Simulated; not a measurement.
# Yb3B4Ni4, a composed functional: a self-consistent calculation at fixed positions

Program: an electronic-structure code (development build), plane waves with its own PAW datasets. The cell is a known structure type with other elements put in, then strained and with its atoms displaced. It was generated, and needn't be a real material.

## Input

Lengths are in Å, energies in eV and positions fractional. Keys for the starting density, mixing and convergence are left out.

```yaml
crystal:
  lattice:
    - [-3.258482, 3.328649, 3.192049]
    - [3.30933, -3.343381, 3.257629]
    - [3.299972, 3.384872, -3.206781]
  atoms:
    - { symbol: Yb, position: [0.010991, 0.506248, 0.501344] }
    - { symbol: Yb, position: [0.52444, 0.015667, 0.513646] }
    - { symbol: Yb, position: [0.507578, 0.502165, 0.006373] }
    - { symbol: B, position: [0.574849, 0.577934, 0.569809] }
    - { symbol: B, position: [0.415527, 0.986735, 0.989447] }
    - { symbol: B, position: [0.020892, 0.997726, 0.42501] }
    - { symbol: B, position: [0.994166, 0.420204, 0.999002] }
    - { symbol: Ni, position: [0.221619, 0.225028, 0.221756] }
    - { symbol: Ni, position: [0.757034, 0.985187, 0.000642] }
    - { symbol: Ni, position: [0.997429, 0.001683, 0.7596] }
    - { symbol: Ni, position: [0.991005, 0.764751, 0.014549] }
kpoints:
  mp_grid: { grid: [4, 4, 4], shift: [0.0, 0.5, 0.5] }
magnetization:
  spin_polarized: false
scf:
  occupations: { method: fermi_dirac }
  lower_state_search: standard
hamiltonian:
  pseudopotentials: { kind: paw }
  xc: { exchange: r2scan, correlation: pbe }
basis:
  ecutwfc: 500
```

## Result

- Free energy: -65416.4941 eV per cell, -5946.9540 eV per atom (its zero depends on the PAW datasets)
- Energy extrapolated to zero smearing: -65416.2907 eV per cell
- Valence electrons: 156
- k-points at the start of the run: 32
- Spin: not polarised

Electrons near each atom are the smooth valence density's integral over a sphere (radii in Å: Yb 1.40, B 1.15, Ni 1.38). The spheres may overlap, only waves up to 11 Å⁻¹ are summed, and the values aren't ionic charges.

| Atom | Electrons |
|---|---|
| Yb 1 | 22.17 |
| Yb 2 | 22.17 |
| Yb 3 | 22.24 |
| B 4 | 2.64 |
| B 5 | 2.72 |
| B 6 | 2.75 |
| B 7 | 2.71 |
| Ni 8 | 18.57 |
| Ni 9 | 18.62 |
| Ni 10 | 18.45 |
| Ni 11 | 18.58 |

Long-wave Fourier components of the smooth valence density, as its integral over the cell times exp(-iG·r), in electrons:

| h k l | d, Å | Re | Im |
|---|---|---|---|
| 0 0 1 | 4.739 | 16.0 | -0.11 |
| 1 -1 0 | 4.680 | 16.8 | 1.58 |
| 0 1 -1 | 4.662 | 13.0 | 0.18 |
| 0 1 0 | 4.652 | 16.1 | 0.72 |
| 1 0 0 | 4.640 | 16.0 | 3.71 |
| 1 0 -1 | 4.580 | 14.0 | 2.65 |
| 1 -1 1 | 3.357 | 52.4 | -4.21 |
| 1 -1 -1 | 3.304 | 55.0 | 0.80 |
| 1 1 -1 | 3.224 | 47.2 | -4.73 |
| 1 0 1 | 2.729 | -14.1 | 18.1 |
| 0 1 -2 | 2.723 | -14.4 | 24.1 |
| 0 1 1 | 2.717 | -11.5 | 23.7 |
| 1 -2 1 | 2.715 | -12.4 | 22.8 |
| 1 -2 0 | 2.699 | -10.7 | 20.6 |

This state isn't known to be the ground state.
